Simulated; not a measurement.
# NiRh2Se4, PBE: a self-consistent calculation at fixed positions

Program: an electronic-structure code (development build), plane waves with its own PAW datasets. The cell is strained, with displaced atoms. It was generated, and needn't be a real material.

## Input

Lengths are in Å, energies in eV and positions fractional. Keys for the starting density, mixing and convergence are left out.

```yaml
crystal:
  lattice:
    - [-0.005292, 3.661486, -0.007335]
    - [6.324223, -0.009111, 0.038626]
    - [-2.984729, 1.845882, -5.491696]
  atoms:
    - { symbol: Ni, position: [0.973389, 0.032857, 0.992393] }
    - { symbol: Rh, position: [0.268733, 0.735047, 0.503354] }
    - { symbol: Rh, position: [0.718344, 0.264853, 0.536535] }
    - { symbol: Se, position: [0.382832, 0.995234, 0.256743] }
    - { symbol: Se, position: [0.666468, 0.0347, 0.718767] }
    - { symbol: Se, position: [0.940444, 0.467607, 0.235418] }
    - { symbol: Se, position: [0.089152, 0.573596, 0.781586] }
kpoints:
  mp_grid: { grid: [5, 3, 4], shift: [0.5, 0.0, 0.5] }
magnetization:
  spin_polarized: false
scf:
  occupations: { method: fermi_dirac, width: 0.0373 }
hamiltonian:
  pseudopotentials: { kind: paw }
  xc: pbe
basis:
  ecutwfc: 420
```

## Result

- Free energy: -40523.4548 eV per cell, -5789.0650 eV per atom (its zero depends on the PAW datasets)
- Energy extrapolated to zero smearing: -40523.4418 eV per cell
- Valence electrons: 116
- k-points at the start of the run: 30
- Spin: not polarised

Electrons near each atom are the smooth valence density's integral over a sphere (radii in Å: Ni 1.38, Rh 1.40, Se 1.40). The spheres may overlap, only waves up to 11 Å⁻¹ are summed, and the values aren't ionic charges.

| Atom | Electrons |
|---|---|
| Ni 1 | 17.70 |
| Rh 2 | 16.44 |
| Rh 3 | 16.46 |
| Se 4 | 15.06 |
| Se 5 | 15.34 |
| Se 6 | 15.05 |
| Se 7 | 15.07 |

Long-wave Fourier components of the smooth valence density, as the integral over the cell of the density times exp(-iG·r), in electrons:

| h k l | d, Å | Re | Im |
|---|---|---|---|
| 0 1 0 | 5.538 | 14.7 | -2.55 |
| 0 0 1 | 5.470 | -11.7 | 3.92 |
| 0 1 -1 | 5.411 | 14.0 | -3.37 |
| 1 0 1 | 3.476 | 12.4 | 2.32 |
| 1 0 0 | 3.468 | 16.8 | 2.59 |
| 0 1 1 | 3.196 | 8.11 | -0.89 |
| 1 -1 1 | 3.173 | 15.0 | 3.75 |
| 1 1 0 | 3.164 | 9.51 | 6.74 |
| 0 2 -1 | 3.161 | 15.9 | 1.01 |
| 0 1 -2 | 3.123 | 17.7 | 1.09 |
| 0 2 0 | 2.769 | 27.5 | -13.2 |
| 1 1 1 | 2.759 | -38.4 | 9.03 |
| 1 -1 0 | 2.756 | -42.0 | 4.15 |
| 0 0 2 | 2.735 | -7.29 | -4.55 |

This state isn't known to be the ground state. Spin polarisation was switched off, and a magnetic state may lie much lower.
